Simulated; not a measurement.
# Sm4Se4, r2SCAN: a self-consistent calculation at fixed positions

Program: an electronic-structure code (development build), plane waves with its own PAW datasets. The cell is disordered. It was generated, and needn't be a real material.

## Input

Lengths are in Å, energies in eV and positions fractional. Keys for the starting density, mixing and convergence are left out.

```yaml
crystal:
  lattice:
    - [6.127868, -0.749508, -0.045753]
    - [0.991151, 6.749984, -0.203579]
    - [0.025273, -0.067289, 6.195998]
  atoms:
    - { symbol: Sm, position: [0.307491, 0.009248, 0.222022] }
    - { symbol: Sm, position: [0.449276, 0.505494, 0.054161] }
    - { symbol: Sm, position: [0.701603, 0.726362, 0.521735] }
    - { symbol: Sm, position: [0.806938, 0.088804, 0.94133] }
    - { symbol: Se, position: [0.997254, 0.494364, 0.833669] }
    - { symbol: Se, position: [0.001877, 0.358985, 0.393118] }
    - { symbol: Se, position: [0.213695, 0.897358, 0.700411] }
    - { symbol: Se, position: [0.395288, 0.340249, 0.576758] }
kpoints:
  mp_grid: { grid: [3, 3, 3], shift: [0.0, 0.0, 0.5] }
magnetization:
  spin_polarized: false
scf:
  occupations: { method: fermi_dirac }
hamiltonian:
  pseudopotentials: { kind: paw }
  xc: r2scan
basis:
  ecutwfc: 500
```

## Result

- Free energy: -54931.1238 eV per cell, -6866.3905 eV per atom (its zero depends on the PAW datasets)
- Energy extrapolated to zero smearing: -54930.8617 eV per cell
- Valence electrons: 128
- k-points at the start of the run: 14
- Spin: not polarised

Electrons near each atom are the smooth valence density's integral over a sphere (radii in Å: Sm 1.40, Se 1.40). The spheres may overlap, only waves up to 11 Å⁻¹ are summed, and the values aren't ionic charges.

| Atom | Electrons |
|---|---|
| Sm 1 | 13.67 |
| Sm 2 | 13.64 |
| Sm 3 | 13.62 |
| Sm 4 | 13.64 |
| Se 5 | 14.94 |
| Se 6 | 14.89 |
| Se 7 | 14.96 |
| Se 8 | 14.94 |

Long-wave Fourier components of the smooth valence density, as the integral over the cell of the density times exp(-iG·r), in electrons:

| h k l | d, Å | Re | Im |
|---|---|---|---|
| 0 1 0 | 6.818 | -10.7 | -9.56 |
| 0 0 1 | 6.191 | -7.23 | 13.1 |
| 1 0 0 | 6.172 | 4.07 | -14.4 |
| 0 1 -1 | 4.677 | 13.4 | 2.17 |
| 1 1 0 | 4.632 | -7.77 | -11.9 |
| 1 -1 0 | 4.521 | 2.02 | -0.03 |
| 0 1 1 | 4.495 | -3.38 | -5.19 |
| 1 0 -1 | 4.373 | 2.12 | -4.60 |
| 1 0 1 | 4.369 | -0.33 | 15.2 |
| 1 1 -1 | 3.760 | 37.0 | 4.65 |
| 1 -1 1 | 3.697 | -5.94 | 4.57 |
| 1 1 1 | 3.660 | 9.73 | 15.4 |
| 1 -1 -1 | 3.607 | -18.5 | 13.9 |
| 0 2 0 | 3.409 | 21.8 | 20.9 |

This state isn't known to be the ground state. Spin polarisation was switched off, and a magnetic state may lie much lower.
